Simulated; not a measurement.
# Ca2CuCe, a composed functional: a self-consistent calculation at fixed positions

Program: an electronic-structure code (development build), plane waves with its own PAW datasets. The cell is a known structure type with other elements put in, then strained and with its atoms displaced. It was generated, and needn't be a real material.

## Input

Lengths are in Å, energies in eV and positions fractional. Keys for the starting density, mixing and convergence are left out.

```yaml
crystal:
  lattice:
    - [-0.107511, 3.999321, 4.143031]
    - [3.98868, -0.02238, 4.0579]
    - [4.022705, 3.948216, -0.056406]
  atoms:
    - { symbol: Ca, position: [0.259766, 0.239908, 0.245371] }
    - { symbol: Ca, position: [0.755807, 0.750343, 0.741319] }
    - { symbol: Cu, position: [0.500686, 0.498268, 0.504288] }
    - { symbol: Ce, position: [0.009756, 0.993527, 0.99688] }
kpoints:
  mp_grid: { grid: [4, 4, 4], shift: [0.5, 0.0, 0.0] }
magnetization:
  spin_polarized: false
scf:
  occupations: { method: fermi_dirac }
  lower_state_search: "off"
hamiltonian:
  pseudopotentials: { kind: paw }
  xc: { exchange: rpbe, correlation: lda }
basis:
  ecutwfc: 420
```

## Result

- Free energy: -16997.4406 eV per cell, -4249.3602 eV per atom (its zero depends on the PAW datasets)
- Energy extrapolated to zero smearing: -16997.2064 eV per cell
- Valence electrons: 51
- k-points at the start of the run: 32
- Spin: not polarised

Electrons near each atom are the smooth valence density's integral over a sphere (radii in Å: Ca 1.40, Cu 1.40, Ce 1.40). The spheres may overlap, only waves up to 11 Å⁻¹ are summed, and the values aren't ionic charges.

| Atom | Electrons |
|---|---|
| Ca 1 | 8.40 |
| Ca 2 | 8.41 |
| Cu 3 | 18.08 |
| Ce 4 | 9.39 |

Long-wave Fourier components of the smooth valence density, as its integral over the cell times exp(-iG·r), in electrons:

| h k l | d, Å | Re | Im |
|---|---|---|---|
| 1 0 0 | 4.777 | -9.38 | -0.40 |
| 0 0 1 | 4.696 | -9.43 | 0.60 |
| 0 1 0 | 4.648 | -8.79 | 0.14 |
| 1 1 1 | 4.612 | -9.42 | 0.33 |
| 1 1 0 | 4.127 | 9.45 | 0.22 |
| 0 1 1 | 4.057 | 9.40 | -0.85 |
| 1 0 1 | 3.984 | 9.30 | -0.69 |
| 1 0 -1 | 2.944 | 29.8 | -1.02 |
| 2 1 1 | 2.876 | 29.3 | -0.90 |
| 1 -1 0 | 2.869 | 29.2 | -1.50 |
| 0 1 -1 | 2.857 | 29.1 | 0.51 |
| 1 2 1 | 2.845 | 29.0 | 0.60 |
| 1 1 2 | 2.817 | 28.8 | 0.09 |
| 2 1 0 | 2.509 | -9.97 | -0.30 |

This state isn't known to be the ground state.
